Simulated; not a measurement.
# Ge4Ni2Tb4, PBE: a self-consistent calculation at fixed positions

Program: an electronic-structure code (development build), plane waves with its own PAW datasets. The cell is a known structure type with other elements put in, then strained and with its atoms displaced. It was generated, and needn't be a real material.

## Input

Lengths are in Å, energies in eV and positions fractional. Keys for the starting density, mixing and convergence are left out.

```yaml
crystal:
  lattice:
    - [0.000509, 4.254342, -0.000163]
    - [5.366834, -2.126529, 0.001228]
    - [-0.540436, 2.127448, -8.93113]
  atoms:
    - { symbol: Ge, position: [0.121466, 0.208324, 0.925999] }
    - { symbol: Ge, position: [0.855584, 0.783145, 0.066085] }
    - { symbol: Ni, position: [0.742478, 0.402985, 0.894229] }
    - { symbol: Ni, position: [0.255222, 0.568801, 0.113675] }
    - { symbol: Tb, position: [0.340173, 0.237256, 0.598301] }
    - { symbol: Tb, position: [0.688801, 0.769053, 0.381335] }
    - { symbol: Tb, position: [0.586569, 0.851588, 0.838211] }
    - { symbol: Tb, position: [0.528124, 0.152108, 0.146495] }
    - { symbol: Ge, position: [0.001555, 0.645149, 0.596239] }
    - { symbol: Ge, position: [0.046983, 0.373336, 0.346413] }
kpoints:
  mp_grid: { grid: [5, 4, 2], shift: [0.5, 0.0, 0.5] }
magnetization:
  spin_polarized: false
scf:
  occupations: { method: fermi_dirac }
  lower_state_search: "off"
hamiltonian:
  pseudopotentials: { kind: paw }
  xc: pbe
basis:
  ecutwfc: 420
```

## Result

- Free energy: -68620.4132 eV per cell, -6862.0413 eV per atom (its zero depends on the PAW datasets)
- Energy extrapolated to zero smearing: -68618.8201 eV per cell
- Valence electrons: 168
- k-points at the start of the run: 20
- Spin: not polarised

Electrons near each atom are the smooth valence density's integral over a sphere (radii in Å: Ge 1.40, Ni 1.38, Tb 1.40). The spheres may overlap, only waves up to 11 Å⁻¹ are summed, and the values aren't ionic charges.

| Atom | Electrons |
|---|---|
| Ge 1 | 13.32 |
| Ge 2 | 13.27 |
| Ni 3 | 17.71 |
| Ni 4 | 17.77 |
| Tb 5 | 16.87 |
| Tb 6 | 16.91 |
| Tb 7 | 17.02 |
| Tb 8 | 17.01 |
| Ge 9 | 13.03 |
| Ge 10 | 13.10 |

Long-wave Fourier components of the smooth valence density, as its integral over the cell times exp(-iG·r), in electrons:

| h k l | d, Å | Re | Im |
|---|---|---|---|
| 0 0 1 | 8.931 | 25.0 | -4.26 |
| 0 1 0 | 5.357 | -17.0 | -1.68 |
| 0 1 -1 | 4.722 | -4.00 | -9.23 |
| 0 1 1 | 4.476 | 8.28 | 0.17 |
| 0 0 2 | 4.465 | 16.3 | 0.21 |
| 1 0 0 | 3.879 | -2.75 | 8.53 |
| 1 -1 1 | 3.879 | 6.23 | 10.3 |
| 1 0 1 | 3.843 | -10.9 | 7.22 |
| 1 -1 0 | 3.842 | 5.40 | 5.52 |
| 0 1 -2 | 3.537 | -6.60 | -1.21 |
| 0 1 2 | 3.332 | -5.42 | 1.82 |
| 1 0 -1 | 3.328 | -2.86 | 9.77 |
| 1 -1 2 | 3.328 | -16.5 | -3.23 |
| 1 0 2 | 3.261 | -24.6 | 2.24 |

This state isn't known to be the ground state.
